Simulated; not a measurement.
# K2H2F4, a composed functional: a self-consistent calculation at fixed positions

Program: an electronic-structure code (development build), plane waves with its own PAW datasets. The cell matches entry 1010380 of the Crystallography Open Database, at 1.019 times its volume per atom.

## Input

Lengths are in Å, energies in eV and positions fractional. Keys for the starting density, mixing and convergence are left out.

```yaml
crystal:
  lattice:
    - [-2.853084, 2.853084, 3.42672]
    - [2.853084, -2.853084, 3.42672]
    - [2.853084, 2.853084, -3.42672]
  atoms:
    - { symbol: K, position: [0.0, 0.0, 0.0] }
    - { symbol: K, position: [0.5, 0.5, 0.0] }
    - { symbol: H, position: [0.5, 0.0, 0.5] }
    - { symbol: H, position: [0.0, 0.5, 0.5] }
    - { symbol: F, position: [0.6408, 0.1408, 0.7816] }
    - { symbol: F, position: [0.1408, 0.3592, 0.5] }
    - { symbol: F, position: [0.3592, 0.8592, 0.2184] }
    - { symbol: F, position: [0.8592, 0.6408, 0.5] }
kpoints:
  mp_grid: { grid: [3, 3, 3], shift: [0, 0, 0] }
magnetization:
  spin_polarized: false
scf:
  occupations: { method: fermi_dirac }
hamiltonian:
  pseudopotentials: { kind: paw }
  xc: { exchange: pbe, correlation: pbe, exx: { coeff: 0.278 } }
basis:
  ecutwfc: 420
```

## Result

The hybrid ran on the mesh above. Its free energy and density were then corrected to a 4×4×5 mesh, by adding the change that a PBE run showed between the two meshes.

- Free energy: -6347.0843 eV per cell, -793.3855 eV per atom (its zero depends on the PAW datasets)
- Valence electrons: 48
- k-points at the start of the run: 6
- Spin: not polarised

Electrons near each atom are the smooth valence density's integral over a sphere (radii in Å: K 1.40, H 0.66, F 0.96). The spheres may overlap, only waves up to 11 Å⁻¹ are summed, and the values aren't ionic charges.

| Atom | Electrons |
|---|---|
| K 1 | 8.18 |
| K 2 | 8.18 |
| H 3 | 0.92 |
| H 4 | 0.92 |
| F 5 | 6.86 |
| F 6 | 6.86 |
| F 7 | 6.86 |
| F 8 | 6.86 |

Long-wave Fourier components of the smooth valence density, as its integral over the cell times exp(-iG·r), in electrons:

| h k l | d, Å | Re | Im |
|---|---|---|---|
| 0 0 1 | 4.035 | 1.37 | 0.00 |
| 1 -1 0 | 4.035 | 1.37 | 0.00 |
| 1 1 -1 | 3.427 | 36.2 | 0.00 |
| 1 -1 1 | 2.853 | 6.31 | 0.00 |
| 1 -1 -1 | 2.853 | 6.31 | 0.00 |
| 0 2 -1 | 2.612 | -0.05 | 0.00 |
| 1 1 0 | 2.612 | -0.05 | 0.00 |
| 1 1 -2 | 2.612 | -0.05 | 0.00 |
| 2 0 -1 | 2.612 | -0.05 | 0.00 |
| 0 1 1 | 2.392 | 14.6 | 0.00 |
| 0 1 -2 | 2.392 | -14.6 | 0.00 |
| 1 0 1 | 2.392 | -14.6 | 0.00 |
| 1 0 -2 | 2.392 | 14.6 | 0.00 |
| 1 -2 1 | 2.392 | 14.6 | 0.00 |

This state isn't known to be the ground state.
